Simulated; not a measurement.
# ZrCo3Ge2, PBEsol with spin-orbit coupling: a self-consistent calculation at fixed positions

Program: an electronic-structure code (development build), plane waves with its own PAW datasets. The cell is a known structure type with other elements put in, at an estimated volume. It was generated, and needn't be a real material.

## Input

Lengths are in Å, energies in eV and positions fractional. Keys for the starting density, mixing and convergence are left out.

```yaml
crystal:
  lattice:
    - [2.730449, 4.729275, 0.0]
    - [-2.730449, 4.729275, 0.0]
    - [0.0, 0.0, 3.417132]
  atoms:
    - { symbol: Zr, position: [0.0, 0.0, 0.0] }
    - { symbol: Co, position: [0.5, 0.5, 0.5] }
    - { symbol: Co, position: [0.5, 0.0, 0.5] }
    - { symbol: Co, position: [0.0, 0.5, 0.5] }
    - { symbol: Ge, position: [0.3333, 0.3334, 0.0] }
    - { symbol: Ge, position: [0.6666, 0.6667, 0.0] }
kpoints:
  mp_grid: { grid: [4, 4, 5], shift: [0.0, 0.0, 0.5] }
magnetization:
  noncollinear: true
  spin_orbit: true
scf:
  occupations: { method: fermi_dirac }
hamiltonian:
  pseudopotentials: { kind: paw_fr }
  xc: pbesol
basis:
  ecutwfc: 420
```

## Result

- Free energy: -27918.2421 eV per cell, -4653.0404 eV per atom (its zero depends on the PAW datasets)
- Energy extrapolated to zero smearing: -27918.1336 eV per cell
- Valence electrons: 91
- k-points at the start of the run: 21
- Spin: spinor wavefunctions, with every site's spin moment under 0.01 μB

Electrons near each atom are the smooth valence density's integral over a sphere (radii in Å: Zr 1.40, Co 1.39, Ge 1.40). The spheres may overlap, only waves up to 11 Å⁻¹ are summed, and the values aren't ionic charges.

| Atom | Electrons |
|---|---|
| Zr 1 | 9.76 |
| Co 2 | 16.98 |
| Co 3 | 16.97 |
| Co 4 | 16.97 |
| Ge 5 | 13.50 |
| Ge 6 | 13.50 |

Long-wave Fourier components of the smooth valence density, as its integral over the cell times exp(-iG·r), in electrons:

| h k l | d, Å | Re | Im |
|---|---|---|---|
| 0 1 0 | 4.729 | -18.0 | 0.00 |
| 1 0 0 | 4.729 | -18.0 | 0.00 |
| 1 1 0 | 4.729 | -18.0 | 0.00 |
| 0 0 1 | 3.417 | -13.0 | 0.00 |
| 0 1 1 | 2.770 | 8.07 | 0.00 |
| 0 1 -1 | 2.770 | 8.07 | 0.00 |
| 1 0 1 | 2.770 | 8.07 | 0.00 |
| 1 0 -1 | 2.770 | 8.07 | 0.00 |
| 1 1 1 | 2.770 | 8.07 | 0.00 |
| 1 1 -1 | 2.770 | 8.07 | 0.00 |
| 1 -1 0 | 2.730 | 11.4 | 0.01 |
| 1 2 0 | 2.730 | 11.4 | -0.01 |
| 2 1 0 | 2.730 | 11.4 | 0.01 |
| 0 2 0 | 2.365 | 28.6 | 0.01 |

This state isn't known to be the ground state.
